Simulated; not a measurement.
# HgCo3N, r2SCANh: a self-consistent calculation at fixed positions

Program: an electronic-structure code (development build), plane waves with its own PAW datasets. The cell is a known structure type with other elements put in, then strained and with its atoms displaced. It was generated, and needn't be a real material.

## Input

Lengths are in Å, energies in eV and positions fractional. Keys for the starting density, mixing and convergence are left out.

```yaml
crystal:
  lattice:
    - [3.849447, -0.014078, -0.004625]
    - [-0.014078, 3.866114, 0.009524]
    - [-0.004625, 0.009524, 3.865152]
  atoms:
    - { symbol: Hg, position: [0.989905, 0.99825, 0.996784] }
    - { symbol: Co, position: [0.000824, 0.501984, 0.493819] }
    - { symbol: Co, position: [0.509035, 0.008622, 0.504698] }
    - { symbol: Co, position: [0.496952, 0.50023, 0.991009] }
    - { symbol: "N", position: [0.503022, 0.503637, 0.510151] }
kpoints:
  mp_grid: { grid: [3, 3, 3], shift: [0, 0, 0] }
magnetization:
  spin_polarized: false
scf:
  occupations: { method: fermi_dirac }
hamiltonian:
  pseudopotentials: { kind: paw }
  xc: r2scanh
basis:
  ecutwfc: 500
```

## Result

The hybrid ran on the mesh above. Its free energy and density were then corrected to a 5×5×5 mesh, by adding the change that an r2SCAN run showed between the two meshes.

- Free energy: -29599.6020 eV per cell, -5919.9204 eV per atom (its zero depends on the PAW datasets)
- Valence electrons: 76
- k-points at the start of the run: 14
- Spin: not polarised

Electrons near each atom are the smooth valence density's integral over a sphere (radii in Å: Hg 1.40, Co 1.39, N 1.02). The spheres may overlap, only waves up to 11 Å⁻¹ are summed, and the values aren't ionic charges.

| Atom | Electrons |
|---|---|
| Hg 1 | 18.87 |
| Co 2 | 17.18 |
| Co 3 | 17.16 |
| Co 4 | 17.19 |
| N 5 | 5.07 |

Long-wave Fourier components of the smooth valence density, as its integral over the cell times exp(-iG·r), in electrons:

| h k l | d, Å | Re | Im |
|---|---|---|---|
| 0 1 0 | 3.866 | -3.05 | -0.32 |
| 0 0 1 | 3.865 | -3.00 | 1.22 |
| 1 0 0 | 3.849 | -3.04 | 1.47 |
| 0 1 1 | 2.740 | 2.54 | 0.75 |
| 1 -1 0 | 2.738 | 2.48 | 0.80 |
| 1 0 -1 | 2.731 | 2.48 | 1.30 |
| 0 1 -1 | 2.727 | 2.47 | 0.41 |
| 1 0 1 | 2.724 | 2.40 | -1.66 |
| 1 1 0 | 2.718 | 2.48 | 2.49 |
| 1 -1 -1 | 2.240 | 38.2 | -0.31 |
| 1 -1 1 | 2.229 | 38.0 | 1.78 |
| 1 1 1 | 2.225 | 37.9 | 0.66 |
| 1 1 -1 | 2.221 | 37.9 | -1.43 |
| 0 2 0 | 1.933 | 37.2 | -1.21 |

This state isn't known to be the ground state.
